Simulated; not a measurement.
# Sr2MoFeO6, PBE: a self-consistent calculation at fixed positions

Program: an electronic-structure code (development build), plane waves with its own PAW datasets. The cell is a slab in vacuum. It was generated, and needn't be a real material.

## Input

Lengths are in Å, energies in eV and positions fractional. Keys for the starting density, mixing and convergence are left out.

```yaml
crystal:
  lattice:
    - [5.689454, 0.0, 0.0]
    - [2.697546, 4.902367, 0.0]
    - [0.0, 0.0, 20.43607142]
  atoms:
    - { symbol: Sr, position: [0.441932, 0.484015, 0.57876442] }
    - { symbol: Sr, position: [0.101545, 0.153441, 0.47297884] }
    - { symbol: Mo, position: [0.462833, 0.45695, 0.41593121] }
    - { symbol: Fe, position: [0.760668, 0.828989, 0.52885037] }
    - { symbol: O, position: [0.445481, 0.989212, 0.58403785] }
    - { symbol: O, position: [0.111853, 0.665889, 0.47361562] }
    - { symbol: O, position: [0.915703, 0.995142, 0.58381081] }
    - { symbol: O, position: [0.599757, 0.139838, 0.46919609] }
    - { symbol: O, position: [0.625686, 0.617112, 0.47033658] }
    - { symbol: O, position: [0.959008, 0.487016, 0.58406879] }
kpoints:
  mp_grid: { grid: [4, 4, 1], shift: [0.0, 0.5, 0.0] }
magnetization:
  spin_polarized: false
scf:
  occupations: { method: cold, width: 0.0924 }
  lower_state_search: "off"
hamiltonian:
  pseudopotentials: { kind: paw }
  xc: pbe
efield:
  axis: 3
  dipole_correction: true
basis:
  ecutwfc: 420
```

## Result

- Free energy: -19926.0593 eV per cell, -1992.6059 eV per atom (its zero depends on the PAW datasets)
- Energy extrapolated to zero smearing: -19926.0529 eV per cell
- Valence electrons: 86
- k-points at the start of the run: 8
- Spin: not polarised

Electrons near each atom are the smooth valence density's integral over a sphere (radii in Å: Sr 1.40, Mo 1.40, Fe 1.40, O 0.95). The spheres may overlap, only waves up to 11 Å⁻¹ are summed, and the values aren't ionic charges.

| Atom | Electrons |
|---|---|
| Sr 1 | 7.96 |
| Sr 2 | 7.99 |
| Mo 3 | 12.82 |
| Fe 4 | 16.19 |
| O 5 | 5.45 |
| O 6 | 5.55 |
| O 7 | 5.44 |
| O 8 | 5.66 |
| O 9 | 5.63 |
| O 10 | 5.41 |

Long-wave Fourier components of the smooth valence density, as the integral over the cell of the density times exp(-iG·r), in electrons:

| h k l | d, Å | Re | Im |
|---|---|---|---|
| 0 0 1 | 20.436 | -78.8 | 4.79 |
| 0 0 2 | 10.218 | 59.7 | -7.95 |
| 0 0 3 | 6.812 | -34.8 | 8.22 |
| 0 0 4 | 5.109 | 11.4 | -5.23 |
| 1 0 0 | 4.985 | -9.59 | 10.5 |
| 0 1 0 | 4.902 | -4.59 | 7.06 |
| 1 1 0 | 4.856 | -1.01 | 12.9 |
| 1 0 1 | 4.843 | 4.38 | -5.69 |
| 1 0 -1 | 4.843 | 11.5 | -15.3 |
| 0 1 1 | 4.767 | -0.40 | -1.54 |
| 0 1 -1 | 4.767 | 6.72 | -13.2 |
| 1 1 1 | 4.725 | 2.33 | -18.6 |
| 1 1 -1 | 4.725 | 1.88 | -4.99 |
| 1 0 2 | 4.480 | 2.81 | 2.44 |

This state isn't known to be the ground state. Spin polarisation was switched off, and a magnetic state may lie much lower.
